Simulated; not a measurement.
# Eu2Cu2Ga6MoZnSr2O6, PBE: a self-consistent calculation at fixed positions

Program: an electronic-structure code (development build), plane waves with its own PAW datasets. The cell is a stack of two films. It was generated, and needn't be a real material.

## Input

Lengths are in Å, energies in eV and positions fractional. Keys for the starting density, mixing and convergence are left out.

```yaml
crystal:
  lattice:
    - [5.855724, 0.002013, 0.000322]
    - [2.926097, -5.142701, 0.001357]
    - [0.000644, -0.002727, 11.721041]
  atoms:
    - { symbol: Eu, position: [0.417827, 0.461717, 0.080974] }
    - { symbol: Eu, position: [0.872554, 0.468278, 0.360732] }
    - { symbol: Cu, position: [0.759061, 0.760435, 0.071893] }
    - { symbol: Cu, position: [0.256829, 0.716446, 0.351036] }
    - { symbol: Ga, position: [0.411229, 0.999513, 0.192859] }
    - { symbol: Ga, position: [0.886312, 0.004878, 0.468995] }
    - { symbol: Ga, position: [0.908756, 0.004785, 0.189634] }
    - { symbol: Ga, position: [0.340111, 0.98374, 0.480458] }
    - { symbol: Ga, position: [0.008181, 0.305102, 0.054142] }
    - { symbol: Ga, position: [0.507622, 0.293538, 0.355562] }
    - { symbol: Mo, position: [0.992493, 0.763065, 0.808535] }
    - { symbol: Zn, position: [0.336429, 0.115499, 0.631246] }
    - { symbol: Sr, position: [0.317812, 0.095344, 0.903317] }
    - { symbol: Sr, position: [0.653475, 0.48714, 0.733579] }
    - { symbol: O, position: [0.316853, 0.669494, 0.90291] }
    - { symbol: O, position: [0.839432, 0.121095, 0.918837] }
    - { symbol: O, position: [0.655182, 0.976406, 0.726623] }
    - { symbol: O, position: [0.119209, 0.465487, 0.72825] }
    - { symbol: O, position: [0.184312, 0.950461, 0.731232] }
    - { symbol: O, position: [0.843616, 0.607739, 0.909916] }
kpoints:
  mp_grid: { grid: [4, 4, 2], shift: [0.5, 0.5, 0.0] }
magnetization:
  spin_polarized: false
scf:
  occupations: { method: fermi_dirac }
  lower_state_search: "off"
hamiltonian:
  pseudopotentials: { kind: paw }
  xc: pbe
basis:
  ecutwfc: 420
```

## Result

- Free energy: -72239.2295 eV per cell, -3611.9615 eV per atom (its zero depends on the PAW datasets)
- Energy extrapolated to zero smearing: -72238.2934 eV per cell
- Valence electrons: 232
- k-points at the start of the run: 16
- Spin: not polarised

Electrons near each atom are the smooth valence density's integral over a sphere (radii in Å: Eu 1.40, Cu 1.40, Ga 1.40, Mo 1.40, Zn 1.40, Sr 1.40, O 0.95). The spheres may overlap, only waves up to 11 Å⁻¹ are summed, and the values aren't ionic charges.

| Atom | Electrons |
|---|---|
| Eu 1 | 14.78 |
| Eu 2 | 14.73 |
| Cu 3 | 18.70 |
| Cu 4 | 18.72 |
| Ga 5 | 12.03 |
| Ga 6 | 12.01 |
| Ga 7 | 12.00 |
| Ga 8 | 12.51 |
| Ga 9 | 12.25 |
| Ga 10 | 12.26 |
| Mo 11 | 13.25 |
| Zn 12 | 12.01 |
| Sr 13 | 8.24 |
| Sr 14 | 7.98 |
| O 15 | 5.66 |
| O 16 | 5.52 |
| O 17 | 5.65 |
| O 18 | 5.73 |
| O 19 | 5.63 |
| O 20 | 5.67 |

Long-wave Fourier components of the smooth valence density, as its integral over the cell times exp(-iG·r), in electrons:

| h k l | d, Å | Re | Im |
|---|---|---|---|
| 0 0 1 | 11.721 | 14.0 | -22.6 |
| 0 0 2 | 5.861 | -1.63 | 14.0 |
| 0 1 0 | 5.144 | 19.3 | 12.2 |
| 1 0 0 | 5.090 | 5.50 | -8.18 |
| 1 1 0 | 5.088 | -4.75 | 1.39 |
| 0 1 1 | 4.711 | -18.4 | 12.9 |
| 0 1 -1 | 4.709 | -16.6 | 4.40 |
| 1 0 -1 | 4.669 | 4.29 | 11.3 |
| 1 0 1 | 4.669 | 13.4 | 27.8 |
| 1 1 1 | 4.667 | -13.6 | -10.1 |
| 1 1 -1 | 4.666 | -15.9 | 20.3 |
| 0 0 3 | 3.907 | 10.9 | -48.8 |
| 0 1 2 | 3.867 | -11.4 | -25.7 |
| 0 1 -2 | 3.865 | 13.5 | 11.0 |

This state isn't known to be the ground state.
